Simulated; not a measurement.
# O2, PBE: a self-consistent calculation at fixed positions

Program: an electronic-structure code (development build), plane waves with its own PAW datasets. The system is an isolated atom, molecule or cluster in a periodic box.

## Input

Lengths are in Å, energies in eV and positions fractional. Keys for the starting density, mixing and convergence are left out.

```yaml
crystal:
  lattice:
    - [8.310293, 0.0, 0.0]
    - [0.0, 6.180299, 0.0]
    - [0.0, 0.0, 7.428098]
  atoms:
    - { symbol: O, position: [0.29807, 0.69494, 0.699249] }
    - { symbol: O, position: [0.214875, 0.547728, 0.703387] }
kpoints:
  mp_grid: { grid: [1, 1, 1], shift: [0.0, 0.0, 0.0] }
magnetization:
  spin_polarized: false
scf:
  occupations: { method: fermi_dirac }
  lower_state_search: "off"
hamiltonian:
  pseudopotentials: { kind: paw }
  xc: pbe
basis:
  ecutwfc: 420
```

## Result

- Free energy: -1128.8449 eV per cell, -564.4224 eV per atom (its zero depends on the PAW datasets)
- Energy extrapolated to zero smearing: -1128.7062 eV per cell
- Valence electrons: 12
- k-points at the start of the run: 1
- Spin: not polarised

Electrons near each atom are the smooth valence density's integral over a sphere (radii in Å: O 0.95). The spheres may overlap, only waves up to 11 Å⁻¹ are summed, and the values aren't ionic charges.

| Atom | Electrons |
|---|---|
| O 1 | 6.13 |
| O 2 | 6.13 |

Long-wave Fourier components of the smooth valence density, as its integral over the cell times exp(-iG·r), in electrons:

| h k l | d, Å | Re | Im |
|---|---|---|---|
| 1 0 0 | 8.310 | -0.45 | -11.0 |
| 0 0 1 | 7.428 | -3.40 | 10.8 |
| 0 1 0 | 6.180 | -7.08 | 6.76 |
| 1 0 1 | 5.538 | 10.1 | 2.73 |
| 1 0 -1 | 5.538 | -9.73 | 3.52 |
| 1 1 0 | 4.959 | 5.57 | 5.38 |
| 1 -1 0 | 4.959 | -6.78 | 7.70 |
| 0 1 1 | 4.751 | -4.10 | -8.35 |
| 0 1 -1 | 4.751 | 8.04 | 4.42 |
| 2 0 0 | 4.155 | -8.53 | 0.69 |
| 1 1 1 | 4.125 | -6.51 | 3.53 |
| 1 1 -1 | 4.125 | 3.22 | -6.47 |
| 1 -1 1 | 4.125 | -5.00 | -8.28 |
| 1 -1 -1 | 4.125 | 8.89 | 3.93 |

This state isn't known to be the ground state.
